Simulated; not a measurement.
# O10Sr2P4, a composed functional: a self-consistent calculation at fixed positions

Program: an electronic-structure code (development build), plane waves with its own PAW datasets. The cell is a slab in vacuum. It was generated, and needn't be a real material.

## Input

Lengths are in Å, energies in eV and positions fractional. Keys for the starting density, mixing and convergence are left out.

```yaml
crystal:
  lattice:
    - [7.689405, 0.0, 0.0]
    - [1.84089, -5.466168, 0.0]
    - [0.0, 0.0, 21.28621747]
  atoms:
    - { symbol: O, position: [0.811035, 0.095275, 0.43226757] }
    - { symbol: O, position: [0.437685, 0.624716, 0.51566178] }
    - { symbol: Sr, position: [0.878824, 0.749221, 0.49608368] }
    - { symbol: Sr, position: [0.352999, 0.939362, 0.44304248] }
    - { symbol: P, position: [0.284692, 0.665862, 0.58453098] }
    - { symbol: O, position: [0.568847, 0.067909, 0.51782301] }
    - { symbol: O, position: [0.677159, 0.623085, 0.43588048] }
    - { symbol: P, position: [0.620379, 0.345034, 0.47777922] }
    - { symbol: O, position: [0.814924, 0.378695, 0.54828131] }
    - { symbol: O, position: [0.458375, 0.319802, 0.39931942] }
    - { symbol: O, position: [0.144959, 0.435363, 0.54460077] }
    - { symbol: O, position: [0.089679, 0.267456, 0.40314864] }
    - { symbol: O, position: [0.128721, 0.752111, 0.40638571] }
    - { symbol: O, position: [0.112205, 0.961093, 0.54358555] }
    - { symbol: P, position: [0.041125, 0.219036, 0.56916496] }
    - { symbol: P, position: [0.563192, 0.016792, 0.60068058] }
kpoints:
  mp_grid: { grid: [3, 4, 1], shift: [0.5, 0.5, 0.0] }
magnetization:
  spin_polarized: false
scf:
  occupations: { method: fermi_dirac, width: 0.0178 }
  lower_state_search: "off"
hamiltonian:
  pseudopotentials: { kind: paw }
  xc: { exchange: { b88: 0.69, rpw86: 0.31 }, correlation: vwn5 }
efield:
  axis: 3
  dipole_correction: true
basis:
  ecutwfc: 420
```

## Result

- Free energy: -16092.7784 eV per cell, -1005.7987 eV per atom (its zero depends on the PAW datasets)
- Energy extrapolated to zero smearing: -16092.7593 eV per cell
- Valence electrons: 100
- k-points at the start of the run: 6
- Spin: not polarised

Electrons near each atom are the smooth valence density's integral over a sphere (radii in Å: O 0.95, Sr 1.40, P 1.39). The spheres may overlap, only waves up to 11 Å⁻¹ are summed, and the values aren't ionic charges.

| Atom | Electrons |
|---|---|
| O 1 | 5.43 |
| O 2 | 5.67 |
| Sr 3 | 8.19 |
| Sr 4 | 8.12 |
| P 5 | 4.31 |
| O 6 | 5.68 |
| O 7 | 5.52 |
| P 8 | 4.75 |
| O 9 | 5.66 |
| O 10 | 5.29 |
| O 11 | 5.67 |
| O 12 | 5.20 |
| O 13 | 5.26 |
| O 14 | 5.93 |
| P 15 | 6.66 |
| P 16 | 4.37 |

Long-wave Fourier components of the smooth valence density, as its integral over the cell times exp(-iG·r), in electrons:

| h k l | d, Å | Re | Im |
|---|---|---|---|
| 0 0 1 | 21.286 | -90.9 | -5.90 |
| 0 0 2 | 10.643 | 67.0 | 9.40 |
| 1 0 0 | 7.287 | 0.04 | -2.33 |
| 0 0 3 | 7.095 | -36.6 | -8.81 |
| 1 0 1 | 6.894 | -0.45 | 1.91 |
| 1 0 -1 | 6.894 | 0.35 | -0.10 |
| 1 0 2 | 6.013 | -0.26 | 0.04 |
| 1 0 -2 | 6.013 | 0.06 | 5.33 |
| 0 1 0 | 5.466 | 2.31 | -0.69 |
| 0 0 4 | 5.322 | 9.09 | 3.78 |
| 0 1 1 | 5.294 | -2.51 | -0.61 |
| 0 1 -1 | 5.294 | -1.49 | -0.15 |
| 1 1 0 | 5.250 | 3.95 | -2.07 |
| 1 1 1 | 5.098 | -2.51 | 0.92 |

This state isn't known to be the ground state.
